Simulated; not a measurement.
# Rb2Bi2Cl2O4, r2SCAN: a self-consistent calculation at fixed positions

Program: an electronic-structure code (development build), plane waves with its own PAW datasets. The cell is a slab in vacuum. It was generated, and needn't be a real material.

## Input

Lengths are in Å, energies in eV and positions fractional. Keys for the starting density, mixing and convergence are left out.

```yaml
crystal:
  lattice:
    - [5.877548, 0.0, 0.0]
    - [-3.145811, 8.597325, 0.0]
    - [0.0, 0.0, 16.807716]
  atoms:
    - { symbol: Rb, position: [0.253676, 0.513753, 0.13995] }
    - { symbol: Rb, position: [0.489201, 0.990994, 0.128687] }
    - { symbol: Bi, position: [0.870273, 0.746642, 0.241486] }
    - { symbol: Bi, position: [0.880826, 0.778674, 0.030564] }
    - { symbol: Cl, position: [0.684232, 0.376099, 0.073738] }
    - { symbol: Cl, position: [0.081085, 0.15237, 0.199615] }
    - { symbol: O, position: [0.633452, 0.762186, 0.132793] }
    - { symbol: O, position: [0.230669, 0.980945, 0.008721] }
    - { symbol: O, position: [0.117851, 0.762079, 0.134051] }
    - { symbol: O, position: [0.740186, 0.981625, 0.004937] }
kpoints:
  mp_grid: { grid: [3, 2, 1], shift: [0.5, 0.0, 0.0] }
magnetization:
  spin_polarized: false
scf:
  occupations: { method: gaussian, width: 0.0482 }
  lower_state_search: "off"
hamiltonian:
  pseudopotentials: { kind: paw }
  xc: r2scan
basis:
  ecutwfc: 500
```

## Result

- Free energy: -35813.7052 eV per cell, -3581.3705 eV per atom (its zero depends on the PAW datasets)
- Energy extrapolated to zero smearing: -35813.6928 eV per cell
- Valence electrons: 86
- k-points at the start of the run: 4
- Spin: not polarised

Electrons near each atom are the smooth valence density's integral over a sphere (radii in Å: Rb 1.40, Bi 1.40, Cl 1.28, O 0.95). The spheres may overlap, only waves up to 11 Å⁻¹ are summed, and the values aren't ionic charges.

| Atom | Electrons |
|---|---|
| Rb 1 | 7.49 |
| Rb 2 | 7.58 |
| Bi 3 | 12.54 |
| Bi 4 | 12.64 |
| Cl 5 | 6.12 |
| Cl 6 | 6.10 |
| O 7 | 5.56 |
| O 8 | 5.33 |
| O 9 | 5.56 |
| O 10 | 5.31 |

Long-wave Fourier components of the smooth valence density, as its integral over the cell times exp(-iG·r), in electrons:

| h k l | d, Å | Re | Im |
|---|---|---|---|
| 0 0 1 | 16.808 | 55.1 | -49.2 |
| 0 1 0 | 8.597 | 14.1 | 30.4 |
| 0 0 2 | 8.404 | 6.45 | -44.1 |
| 0 1 1 | 7.654 | 29.9 | 14.9 |
| 0 1 -1 | 7.654 | -5.85 | 20.0 |
| 0 1 2 | 6.010 | 21.1 | -0.83 |
| 0 1 -2 | 6.010 | -3.18 | 1.68 |
| 0 0 3 | 5.603 | -5.27 | -13.0 |
| 1 -1 0 | 5.602 | 14.5 | -12.0 |
| 1 0 0 | 5.520 | 13.2 | 12.3 |
| 1 -1 1 | 5.314 | 0.15 | -16.6 |
| 1 -1 -1 | 5.314 | 9.79 | 1.81 |
| 1 0 1 | 5.244 | 8.29 | -0.83 |
| 1 0 -1 | 5.244 | -0.26 | 16.5 |

This state isn't known to be the ground state.
